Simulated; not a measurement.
# Rh3Th, a composed functional: a self-consistent calculation at fixed positions

Program: an electronic-structure code (development build), plane waves with its own PAW datasets. The cell is strained, with displaced atoms. It was generated, and needn't be a real material.

## Input

Lengths are in Å, energies in eV and positions fractional. Keys for the starting density, mixing and convergence are left out.

```yaml
crystal:
  lattice:
    - [4.12728, 0.052706, -0.022042]
    - [0.052706, 4.237671, 0.025263]
    - [-0.022042, 0.025263, 4.086712]
  atoms:
    - { symbol: Rh, position: [0.993493, 0.51213, 0.529021] }
    - { symbol: Rh, position: [0.489669, 0.988451, 0.485852] }
    - { symbol: Rh, position: [0.436894, 0.510053, 0.017632] }
    - { symbol: Th, position: [0.055806, 0.024579, 0.978964] }
kpoints:
  mp_grid: { grid: [3, 3, 3], shift: [0, 0, 0] }
magnetization:
  spin_polarized: false
scf:
  occupations: { method: fermi_dirac }
hamiltonian:
  pseudopotentials: { kind: paw }
  xc: { exchange: pbesol, correlation: pbesol, exx: { coeff: 0.151 } }
basis:
  ecutwfc: 420
```

## Result

The hybrid ran on the mesh above. Its free energy and density were then corrected to a 4×4×5 mesh, by adding the change that a PBEsol run showed between the two meshes.

- Free energy: -32138.4232 eV per cell, -8034.6058 eV per atom (its zero depends on the PAW datasets)
- Valence electrons: 63
- k-points at the start of the run: 14
- Spin: not polarised

Electrons near each atom are the smooth valence density's integral over a sphere (radii in Å: Rh 1.40, Th 1.40). The spheres may overlap, only waves up to 11 Å⁻¹ are summed, and the values aren't ionic charges.

| Atom | Electrons |
|---|---|
| Rh 1 | 16.33 |
| Rh 2 | 16.37 |
| Rh 3 | 16.44 |
| Th 4 | 8.89 |

Long-wave Fourier components of the smooth valence density, as its integral over the cell times exp(-iG·r), in electrons:

| h k l | d, Å | Re | Im |
|---|---|---|---|
| 0 1 0 | 4.236 | -6.85 | 1.81 |
| 1 0 0 | 4.126 | -6.16 | -7.69 |
| 0 0 1 | 4.086 | -6.72 | 0.62 |
| 1 1 0 | 2.994 | -7.86 | 0.54 |
| 0 1 1 | 2.959 | -6.95 | -2.67 |
| 0 1 -1 | 2.923 | -7.08 | -0.23 |
| 1 0 -1 | 2.920 | -5.69 | -9.42 |
| 1 -1 0 | 2.919 | -7.94 | 2.78 |
| 1 0 1 | 2.888 | -6.51 | -0.66 |
| 1 1 1 | 2.416 | 27.2 | 1.20 |
| 1 1 -1 | 2.414 | 26.6 | 4.11 |
| 1 -1 -1 | 2.394 | 25.8 | 5.64 |
| 1 -1 1 | 2.357 | 26.5 | 2.88 |
| 0 2 0 | 2.118 | 22.8 | -1.33 |

This state isn't known to be the ground state.
